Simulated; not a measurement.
# O4Cu4Li4, PBE: a self-consistent calculation at fixed positions

Program: an electronic-structure code (development build), plane waves with its own PAW datasets. The cell is strained, with displaced atoms. It was generated, and needn't be a real material.

## Input

Lengths are in Å, energies in eV and positions fractional. Keys for the starting density, mixing and convergence are left out.

```yaml
crystal:
  lattice:
    - [0.103063, 0.006788, 3.686334]
    - [4.502975, -4.194967, 1.950765]
    - [4.290832, 4.085886, -1.720396]
  atoms:
    - { symbol: O, position: [0.007051, 0.303891, 0.306903] }
    - { symbol: O, position: [0.310666, 0.691119, 0.307668] }
    - { symbol: O, position: [0.005554, 0.704381, 0.690208] }
    - { symbol: O, position: [0.691033, 0.307393, 0.695047] }
    - { symbol: Cu, position: [0.148897, 0.989152, 0.30967] }
    - { symbol: Cu, position: [0.179206, 0.693735, 0.009958] }
    - { symbol: Cu, position: [0.832334, 0.009357, 0.688455] }
    - { symbol: Cu, position: [0.823184, 0.319545, 0.993035] }
    - { symbol: Li, position: [0.140579, 0.361908, 0.639504] }
    - { symbol: Li, position: [0.487111, 0.370638, 0.366142] }
    - { symbol: Li, position: [0.865514, 0.633633, 0.364524] }
    - { symbol: Li, position: [0.507944, 0.639044, 0.635944] }
kpoints:
  mp_grid: { grid: [5, 3, 3], shift: [0.0, 0.0, 0.0] }
magnetization:
  spin_polarized: false
scf:
  occupations: { method: fermi_dirac }
  lower_state_search: "off"
hamiltonian:
  pseudopotentials: { kind: paw }
  xc: pbe
basis:
  ecutwfc: 420
```

## Result

- Free energy: -29593.0762 eV per cell, -2466.0897 eV per atom (its zero depends on the PAW datasets)
- Energy extrapolated to zero smearing: -29593.0761 eV per cell
- Valence electrons: 112
- k-points at the start of the run: 23
- Spin: not polarised

Electrons near each atom are the smooth valence density's integral over a sphere (radii in Å: O 0.95, Cu 1.40, Li 1.40). The spheres may overlap, only waves up to 11 Å⁻¹ are summed, and the values aren't ionic charges.

| Atom | Electrons |
|---|---|
| O 1 | 5.70 |
| O 2 | 5.80 |
| O 3 | 5.71 |
| O 4 | 5.79 |
| Cu 5 | 18.94 |
| Cu 6 | 19.14 |
| Cu 7 | 19.05 |
| Cu 8 | 19.16 |
| Li 9 | 3.76 |
| Li 10 | 3.90 |
| Li 11 | 3.81 |
| Li 12 | 3.86 |

Long-wave Fourier components of the smooth valence density, as the integral over the cell of the density times exp(-iG·r), in electrons:

| h k l | d, Å | Re | Im |
|---|---|---|---|
| 0 1 0 | 6.106 | 7.34 | 0.86 |
| 0 0 1 | 5.951 | 7.41 | -0.35 |
| 0 1 1 | 4.391 | -15.1 | 0.59 |
| 0 1 -1 | 4.143 | -21.7 | -0.12 |
| 1 1 0 | 3.463 | 43.9 | 0.34 |
| 1 0 0 | 3.371 | 34.5 | 0.40 |
| 1 1 -1 | 3.359 | 39.7 | -0.53 |
| 1 0 -1 | 3.332 | 37.2 | 1.24 |
| 0 2 0 | 3.053 | -6.40 | 2.33 |
| 0 0 2 | 2.975 | -6.46 | -0.77 |
| 0 2 1 | 2.783 | -23.0 | 1.26 |
| 1 2 0 | 2.748 | -15.0 | 4.24 |
| 0 1 2 | 2.738 | -24.0 | 0.00 |
| 1 1 1 | 2.726 | -13.9 | -2.66 |

This state isn't known to be the ground state.
